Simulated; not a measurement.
# Zn2CaSb2, PBE with spin-orbit coupling: a self-consistent calculation at fixed positions

Program: an electronic-structure code (development build), plane waves with its own PAW datasets. The cell is strained, with displaced atoms. It was generated, and needn't be a real material.

## Input

Lengths are in Å, energies in eV and positions fractional. Keys for the starting density, mixing and convergence are left out.

```yaml
crystal:
  lattice:
    - [4.52157, 0.021486, 0.033773]
    - [-2.242178, 3.927609, -0.021569]
    - [0.056762, -0.009087, 7.594332]
  atoms:
    - { symbol: Zn, position: [0.366381, 0.649975, 0.653062] }
    - { symbol: Zn, position: [0.762515, 0.372286, 0.382283] }
    - { symbol: Ca, position: [0.997556, 0.992955, 0.940006] }
    - { symbol: Sb, position: [0.351114, 0.714461, 0.309125] }
    - { symbol: Sb, position: [0.581046, 0.287747, 0.73261] }
kpoints:
  mp_grid: { grid: [5, 5, 3], shift: [0.5, 0.5, 0.5] }
magnetization:
  noncollinear: true
  spin_orbit: true
scf:
  occupations: { method: gaussian, width: 0.0802 }
hamiltonian:
  pseudopotentials: { kind: paw_fr }
  xc: pbe
basis:
  ecutwfc: 420
```

## Result

- Free energy: -21429.4827 eV per cell, -4285.8965 eV per atom (its zero depends on the PAW datasets)
- Energy extrapolated to zero smearing: -21429.4817 eV per cell
- Valence electrons: 64
- k-points at the start of the run: 38
- Spin: spinor wavefunctions, with every site's spin moment under 0.01 μB

Electrons near each atom are the smooth valence density's integral over a sphere (radii in Å: Zn 1.40, Ca 1.40, Sb 1.40). The spheres may overlap, only waves up to 11 Å⁻¹ are summed, and the values aren't ionic charges.

| Atom | Electrons |
|---|---|
| Zn 1 | 11.39 |
| Zn 2 | 11.29 |
| Ca 3 | 8.42 |
| Sb 4 | 13.27 |
| Sb 5 | 13.41 |

Long-wave Fourier components of the smooth valence density, as its integral over the cell times exp(-iG·r), in electrons:

| h k l | d, Å | Re | Im |
|---|---|---|---|
| 0 0 1 | 7.594 | -12.9 | 5.66 |
| 0 1 0 | 3.938 | -10.5 | 1.14 |
| 1 0 0 | 3.937 | -14.8 | -0.94 |
| 1 -1 0 | 3.905 | -12.6 | 0.75 |
| 0 0 2 | 3.797 | -15.8 | 10.1 |
| 1 0 1 | 3.512 | 11.1 | -6.63 |
| 0 1 -1 | 3.500 | 6.22 | -3.57 |
| 1 -1 1 | 3.493 | 20.3 | 6.19 |
| 0 1 1 | 3.493 | 22.8 | 0.29 |
| 1 0 -1 | 3.479 | 12.5 | 5.96 |
| 1 -1 -1 | 3.453 | 9.11 | -11.5 |
| 1 0 2 | 2.749 | 8.04 | 11.3 |
| 1 -1 2 | 2.742 | 16.5 | -4.24 |
| 0 1 -2 | 2.737 | 3.57 | -2.31 |

This state isn't known to be the ground state.
